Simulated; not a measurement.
# Ti2Se2, r2SCAN: a self-consistent calculation at fixed positions

Program: an electronic-structure code (development build), plane waves with its own PAW datasets. The cell is a known structure type with other elements put in, at an estimated volume. It was generated, and needn't be a real material.

## Input

Lengths are in Å, energies in eV and positions fractional. Keys for the starting density, mixing and convergence are left out.

```yaml
crystal:
  lattice:
    - [3.471342, 0.0, 0.0]
    - [-1.735671, 3.006274, 0.0]
    - [0.0, 0.0, 6.795479]
  atoms:
    - { symbol: Ti, position: [0.3333, 0.6667, 0.25] }
    - { symbol: Ti, position: [0.6666, 0.3333, 0.75] }
    - { symbol: Se, position: [0.0, 0.0, 0.0] }
    - { symbol: Se, position: [0.0, 0.0, 0.5] }
kpoints:
  mp_grid: { grid: [6, 6, 3], shift: [0.0, 0.0, 0.0] }
magnetization:
  spin_polarized: false
scf:
  occupations: { method: fermi_dirac }
  lower_state_search: "off"
hamiltonian:
  pseudopotentials: { kind: paw }
  xc: r2scan
basis:
  ecutwfc: 500
```

## Result

- Free energy: -15969.0675 eV per cell, -3992.2669 eV per atom (its zero depends on the PAW datasets)
- Energy extrapolated to zero smearing: -15969.0201 eV per cell
- Valence electrons: 56
- k-points at the start of the run: 26
- Spin: not polarised

Electrons near each atom are the smooth valence density's integral over a sphere (radii in Å: Ti 1.40, Se 1.40). The spheres may overlap, only waves up to 11 Å⁻¹ are summed, and the values aren't ionic charges.

| Atom | Electrons |
|---|---|
| Ti 1 | 10.93 |
| Ti 2 | 10.93 |
| Se 3 | 15.30 |
| Se 4 | 15.30 |

Long-wave Fourier components of the smooth valence density, as its integral over the cell times exp(-iG·r), in electrons:

| h k l | d, Å | Re | Im |
|---|---|---|---|
| 0 0 2 | 3.398 | 7.46 | 0.00 |
| 0 1 0 | 3.006 | 14.6 | 0.00 |
| 1 0 0 | 3.006 | 14.5 | 0.00 |
| 1 -1 0 | 3.006 | 14.5 | 0.00 |
| 0 1 1 | 2.749 | 11.6 | 0.00 |
| 0 1 -1 | 2.749 | -11.6 | 0.00 |
| 1 0 1 | 2.749 | -11.6 | 0.00 |
| 1 0 -1 | 2.749 | 11.6 | 0.00 |
| 1 -1 1 | 2.749 | 11.6 | 0.00 |
| 1 -1 -1 | 2.749 | -11.6 | 0.00 |
| 0 1 2 | 2.252 | 23.0 | 0.00 |
| 0 1 -2 | 2.252 | 23.0 | 0.00 |
| 1 0 2 | 2.252 | 23.0 | 0.00 |
| 1 0 -2 | 2.252 | 23.0 | 0.00 |

This state isn't known to be the ground state.
